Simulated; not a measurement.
# Ge4Nd4Co4, r2SCAN: a self-consistent calculation at fixed positions

Program: an electronic-structure code (development build), plane waves with its own PAW datasets. The cell is strained, with displaced atoms. It was generated, and needn't be a real material.

## Input

Lengths are in Å, energies in eV and positions fractional. Keys for the starting density, mixing and convergence are left out.

```yaml
crystal:
  lattice:
    - [8.339531, -0.014291, 0.062759]
    - [-0.007145, 4.33991, -0.009882]
    - [0.051427, -0.016196, 6.630888]
  atoms:
    - { symbol: Ge, position: [0.000207, 0.47894, 0.801101] }
    - { symbol: Ge, position: [0.495978, 0.489065, 0.800118] }
    - { symbol: Ge, position: [0.253989, 0.002764, 0.18736] }
    - { symbol: Ge, position: [0.753534, 0.011204, 0.181378] }
    - { symbol: Nd, position: [0.003825, 0.48363, 0.320592] }
    - { symbol: Nd, position: [0.507652, 0.49869, 0.315607] }
    - { symbol: Nd, position: [0.254545, 0.984413, 0.69571] }
    - { symbol: Nd, position: [0.760964, 0.993791, 0.70447] }
    - { symbol: Co, position: [0.00095, 0.008406, 0.002341] }
    - { symbol: Co, position: [0.493114, 0.017071, 0.993032] }
    - { symbol: Co, position: [0.255615, 0.521569, 0.987203] }
    - { symbol: Co, position: [0.762362, 0.500704, 0.990348] }
kpoints:
  mp_grid: { grid: [2, 4, 3], shift: [0.5, 0.0, 0.0] }
magnetization:
  spin_polarized: false
scf:
  occupations: { method: fermi_dirac }
  lower_state_search: standard
hamiltonian:
  pseudopotentials: { kind: paw }
  xc: r2scan
basis:
  ecutwfc: 500
```

## Result

- Free energy: -67113.4567 eV per cell, -5592.7881 eV per atom (its zero depends on the PAW datasets)
- Energy extrapolated to zero smearing: -67112.6670 eV per cell
- Valence electrons: 180
- k-points at the start of the run: 12
- Spin: not polarised

Electrons near each atom are the smooth valence density's integral over a sphere (radii in Å: Ge 1.40, Nd 1.40, Co 1.39). The spheres may overlap, only waves up to 11 Å⁻¹ are summed, and the values aren't ionic charges.

| Atom | Electrons |
|---|---|
| Ge 1 | 13.27 |
| Ge 2 | 13.23 |
| Ge 3 | 13.22 |
| Ge 4 | 13.23 |
| Nd 5 | 11.55 |
| Nd 6 | 11.54 |
| Nd 7 | 11.58 |
| Nd 8 | 11.57 |
| Co 9 | 16.85 |
| Co 10 | 16.83 |
| Co 11 | 16.84 |
| Co 12 | 16.85 |

Long-wave Fourier components of the smooth valence density, as its integral over the cell times exp(-iG·r), in electrons:

| h k l | d, Å | Re | Im |
|---|---|---|---|
| 1 0 0 | 8.339 | 1.19 | -0.92 |
| 0 0 1 | 6.630 | 65.1 | 4.56 |
| 1 0 1 | 5.229 | 0.87 | -0.29 |
| 1 0 -1 | 5.152 | -0.20 | 0.33 |
| 0 1 0 | 4.340 | 0.16 | -3.41 |
| 2 0 0 | 4.169 | 0.20 | 6.43 |
| 1 -1 0 | 3.855 | -2.94 | 0.11 |
| 1 1 0 | 3.845 | 2.72 | -1.53 |
| 0 1 -1 | 3.639 | 4.52 | 10.2 |
| 0 1 1 | 3.623 | 2.93 | -12.9 |
| 2 0 1 | 3.554 | -5.74 | 13.5 |
| 2 0 -1 | 3.506 | -1.03 | -4.27 |
| 1 -1 1 | 3.349 | -3.05 | -1.22 |
| 1 1 1 | 3.330 | 0.29 | 0.39 |

This state isn't known to be the ground state.
